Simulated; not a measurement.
# Br2Y2Au2, PBE: a self-consistent calculation at fixed positions

Program: an electronic-structure code (development build), plane waves with its own PAW datasets. The cell is a known structure type with other elements put in, then strained and with its atoms displaced. It was generated, and needn't be a real material.

## Input

Lengths are in Å, energies in eV and positions fractional. Keys for the starting density, mixing and convergence are left out.

```yaml
crystal:
  lattice:
    - [2.250366, 4.038135, 0.010121]
    - [-2.447359, 4.151869, -0.075683]
    - [0.13647, -0.060203, 7.371428]
  atoms:
    - { symbol: Br, position: [0.696316, 0.639924, 0.471176] }
    - { symbol: Br, position: [0.33912, 0.336712, 0.976236] }
    - { symbol: "Y", position: [0.001733, 0.999518, 0.245569] }
    - { symbol: "Y", position: [0.981434, 0.020475, 0.74876] }
    - { symbol: Au, position: [0.659995, 0.676826, 0.077723] }
    - { symbol: Au, position: [0.359967, 0.312916, 0.56361] }
kpoints:
  mp_grid: { grid: [5, 4, 3], shift: [0.5, 0.5, 0.0] }
magnetization:
  spin_polarized: false
scf:
  occupations: { method: fermi_dirac }
  lower_state_search: "off"
hamiltonian:
  pseudopotentials: { kind: paw }
  xc: pbe
basis:
  ecutwfc: 420
```

## Result

- Free energy: -39564.5789 eV per cell, -6594.0965 eV per atom (its zero depends on the PAW datasets)
- Energy extrapolated to zero smearing: -39564.5065 eV per cell
- Valence electrons: 74
- k-points at the start of the run: 30
- Spin: not polarised

Electrons near each atom are the smooth valence density's integral over a sphere (radii in Å: Br 1.40, Y 1.40, Au 1.40). The spheres may overlap, only waves up to 11 Å⁻¹ are summed, and the values aren't ionic charges.

| Atom | Electrons |
|---|---|
| Br 1 | 6.15 |
| Br 2 | 6.14 |
| Y 3 | 8.82 |
| Y 4 | 8.80 |
| Au 5 | 17.95 |
| Au 6 | 17.93 |

Long-wave Fourier components of the smooth valence density, as its integral over the cell times exp(-iG·r), in electrons:

| h k l | d, Å | Re | Im |
|---|---|---|---|
| 0 0 1 | 7.367 | -0.45 | -1.58 |
| 0 1 0 | 4.156 | -3.03 | -1.68 |
| 1 1 0 | 4.091 | -4.47 | 0.46 |
| 1 0 0 | 3.988 | -6.82 | 2.22 |
| 0 0 2 | 3.683 | 11.7 | -19.3 |
| 0 1 -1 | 3.683 | -12.6 | 15.5 |
| 1 1 -1 | 3.599 | 11.1 | -15.7 |
| 0 1 1 | 3.560 | 12.4 | 17.0 |
| 1 1 1 | 3.554 | -11.1 | -13.7 |
| 1 0 1 | 3.542 | 10.5 | 12.9 |
| 1 0 -1 | 3.473 | -8.58 | 12.9 |
| 0 1 -2 | 2.813 | -18.7 | -6.99 |
| 1 1 -2 | 2.758 | -17.4 | -5.46 |
| 1 0 2 | 2.738 | -17.7 | 7.71 |

This state isn't known to be the ground state.
